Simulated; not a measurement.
# Cl6Ru2, r2SCAN with spin-orbit coupling: a self-consistent calculation at fixed positions

Program: an electronic-structure code (development build), plane waves with its own PAW datasets. The cell is strained, with displaced atoms. It was generated, and needn't be a real material.

## Input

Lengths are in Å, energies in eV and positions fractional. Keys for the starting density, mixing and convergence are left out.

```yaml
crystal:
  lattice:
    - [6.085214, 0.073798, -0.035735]
    - [-2.978696, 5.197624, 0.019654]
    - [-0.032981, 0.001904, 5.58815]
  atoms:
    - { symbol: Cl, position: [0.29169, 0.983837, 0.226511] }
    - { symbol: Cl, position: [0.350748, 0.323128, 0.73989] }
    - { symbol: Cl, position: [0.000962, 0.322927, 0.300556] }
    - { symbol: Cl, position: [0.666048, 0.993278, 0.761407] }
    - { symbol: Cl, position: [0.676972, 0.681396, 0.197024] }
    - { symbol: Cl, position: [0.993146, 0.696005, 0.74226] }
    - { symbol: Ru, position: [0.954607, 0.962098, 0.042903], spin: 2, spin_axis: [0.75692, 0.6523, 0.03975] }
    - { symbol: Ru, position: [0.020915, 0.020953, 0.488849], spin: 2, spin_axis: [0.75692, 0.6523, 0.03975] }
kpoints:
  mp_grid: { grid: [4, 4, 3], shift: [0.0, 0.5, 0.5] }
magnetization:
  noncollinear: true
  spin_orbit: true
scf:
  occupations: { method: fermi_dirac, width: 0.1185 }
hamiltonian:
  pseudopotentials: { kind: paw_fr }
  xc: r2scan
basis:
  ecutwfc: 500
```

## Result

- Free energy: -18270.4525 eV per cell, -2283.8066 eV per atom (its zero depends on the PAW datasets)
- Energy extrapolated to zero smearing: -18270.3573 eV per cell
- Valence electrons: 74
- k-points at the start of the run: 48
- Spin: spinor wavefunctions
- Total spin moment of the cell: about (0.1, 0.1, 0.0) μB

Electrons near each atom are the smooth valence density's integral over a sphere (radii in Å: Cl 1.28, Ru 1.40). The spheres may overlap, only waves up to 11 Å⁻¹ are summed, and the values aren't ionic charges. The spin moments are the program's own, under a smooth weight round each atom that overlaps its neighbours', so an atom can show some of a neighbour's spin and they needn't add up to the total.

| Atom | Electrons | Spin moment (x, y, z), μB |
|---|---|---|
| Cl 1 | 6.35 | 0.00, 0.00, 0.00 |
| Cl 2 | 6.18 | 0.00, 0.00, 0.00 |
| Cl 3 | 6.37 | 0.00, 0.00, 0.00 |
| Cl 4 | 6.20 | 0.00, 0.00, 0.00 |
| Cl 5 | 6.71 | 0.02, 0.01, 0.00 |
| Cl 6 | 6.27 | 0.00, 0.00, 0.00 |
| Ru 7 | 15.77 | 0.04, 0.03, 0.00 |
| Ru 8 | 15.37 | -0.01, 0.00, 0.00 |

Long-wave Fourier components of the smooth valence density, as the integral over the cell of the density times exp(-iG·r), in electrons:

| h k l | d, Å | Re | Im |
|---|---|---|---|
| 0 0 1 | 5.588 | 0.19 | -3.79 |
| 1 0 0 | 5.316 | 27.0 | 2.11 |
| 0 1 0 | 5.233 | 27.8 | 2.44 |
| 1 -1 0 | 5.205 | 28.7 | -0.74 |
| 1 0 -1 | 3.871 | -2.99 | 11.4 |
| 1 0 1 | 3.833 | -3.37 | 0.27 |
| 1 -1 -1 | 3.829 | -0.02 | 2.89 |
| 0 1 1 | 3.821 | 1.28 | 3.27 |
| 0 1 -1 | 3.818 | -0.10 | 10.4 |
| 1 -1 1 | 3.789 | 2.06 | -4.43 |
| 1 1 0 | 3.059 | 8.65 | 2.42 |
| 2 -1 0 | 3.042 | 7.53 | 1.33 |
| 1 -2 0 | 2.995 | 8.70 | -1.18 |
| 0 0 2 | 2.794 | -0.81 | -4.64 |

This state isn't known to be the ground state.
